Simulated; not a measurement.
# O10RbNb3Sr2, a composed functional: a self-consistent calculation at fixed positions

Program: an electronic-structure code (development build), plane waves with its own PAW datasets. The cell matches entry 1526803 of the Crystallography Open Database, at 1.007 times its volume per atom.

## Input

Lengths are in Å, energies in eV and positions fractional. Keys for the starting density, mixing and convergence are left out.

```yaml
crystal:
  lattice:
    - [3.90323866, 0.0, 0.0]
    - [0.0, 3.90323866, 0.0]
    - [0.0, 0.0, 15.3056588]
  atoms:
    - { symbol: O, position: [0.0, 0.5, 0.265] }
    - { symbol: O, position: [0.5, 0.0, 0.265] }
    - { symbol: O, position: [0.0, 0.5, 0.735] }
    - { symbol: O, position: [0.5, 0.0, 0.735] }
    - { symbol: O, position: [0.0, 0.0, 0.4] }
    - { symbol: O, position: [0.0, 0.0, 0.6] }
    - { symbol: Rb, position: [0.5, 0.5, 0.5] }
    - { symbol: O, position: [0.0, 0.5, 0.0] }
    - { symbol: O, position: [0.5, 0.0, 0.0] }
    - { symbol: Nb, position: [0.0, 0.0, 0.0] }
    - { symbol: Nb, position: [0.0, 0.0, 0.2887] }
    - { symbol: Nb, position: [0.0, 0.0, 0.7113] }
    - { symbol: Sr, position: [0.5, 0.5, 0.1461] }
    - { symbol: Sr, position: [0.5, 0.5, 0.8539] }
    - { symbol: O, position: [0.0, 0.0, 0.129] }
    - { symbol: O, position: [0.0, 0.0, 0.871] }
kpoints:
  mp_grid: { grid: [5, 5, 2], shift: [0.0, 0.0, 0.0] }
magnetization:
  spin_polarized: false
scf:
  occupations: { method: fermi_dirac }
  lower_state_search: "off"
hamiltonian:
  pseudopotentials: { kind: paw }
  xc:
    exchange: { pbe: { weight: 1.0, kappa: 0.589, mu: 0.2265 } }
    correlation: pbe
basis:
  ecutwfc: 420
```

## Result

- Free energy: -29696.8448 eV per cell, -1856.0528 eV per atom (its zero depends on the PAW datasets)
- Energy extrapolated to zero smearing: -29696.8447 eV per cell
- Valence electrons: 128
- k-points at the start of the run: 12
- Spin: not polarised

Electrons near each atom are the smooth valence density's integral over a sphere (radii in Å: O 0.95, Rb 1.40, Nb 1.40, Sr 1.40). The spheres may overlap, only waves up to 11 Å⁻¹ are summed, and the values aren't ionic charges.

| Atom | Electrons |
|---|---|
| O 1 | 5.78 |
| O 2 | 5.78 |
| O 3 | 5.78 |
| O 4 | 5.78 |
| O 5 | 5.79 |
| O 6 | 5.79 |
| Rb 7 | 7.43 |
| O 8 | 5.81 |
| O 9 | 5.81 |
| Nb 10 | 12.32 |
| Nb 11 | 12.52 |
| Nb 12 | 12.52 |
| Sr 13 | 8.04 |
| Sr 14 | 8.04 |
| O 15 | 5.70 |
| O 16 | 5.70 |

Long-wave Fourier components of the smooth valence density, as its integral over the cell times exp(-iG·r), in electrons:

| h k l | d, Å | Re | Im |
|---|---|---|---|
| 0 0 1 | 15.306 | 17.7 | 0.00 |
| 0 0 2 | 7.653 | -13.8 | 0.00 |
| 0 0 3 | 5.102 | 15.2 | 0.00 |
| 0 1 0 | 3.903 | 28.3 | 0.00 |
| 1 0 0 | 3.903 | 28.3 | 0.00 |
| 0 0 4 | 3.826 | 23.4 | 0.00 |
| 0 1 1 | 3.782 | 1.23 | 0.00 |
| 0 1 -1 | 3.782 | 1.23 | 0.00 |
| 1 0 1 | 3.782 | 1.23 | 0.00 |
| 1 0 -1 | 3.782 | 1.23 | 0.00 |
| 0 1 2 | 3.477 | -5.33 | 0.00 |
| 0 1 -2 | 3.477 | -5.33 | 0.00 |
| 1 0 2 | 3.477 | -5.33 | 0.00 |
| 1 0 -2 | 3.477 | -5.33 | 0.00 |

This state isn't known to be the ground state.
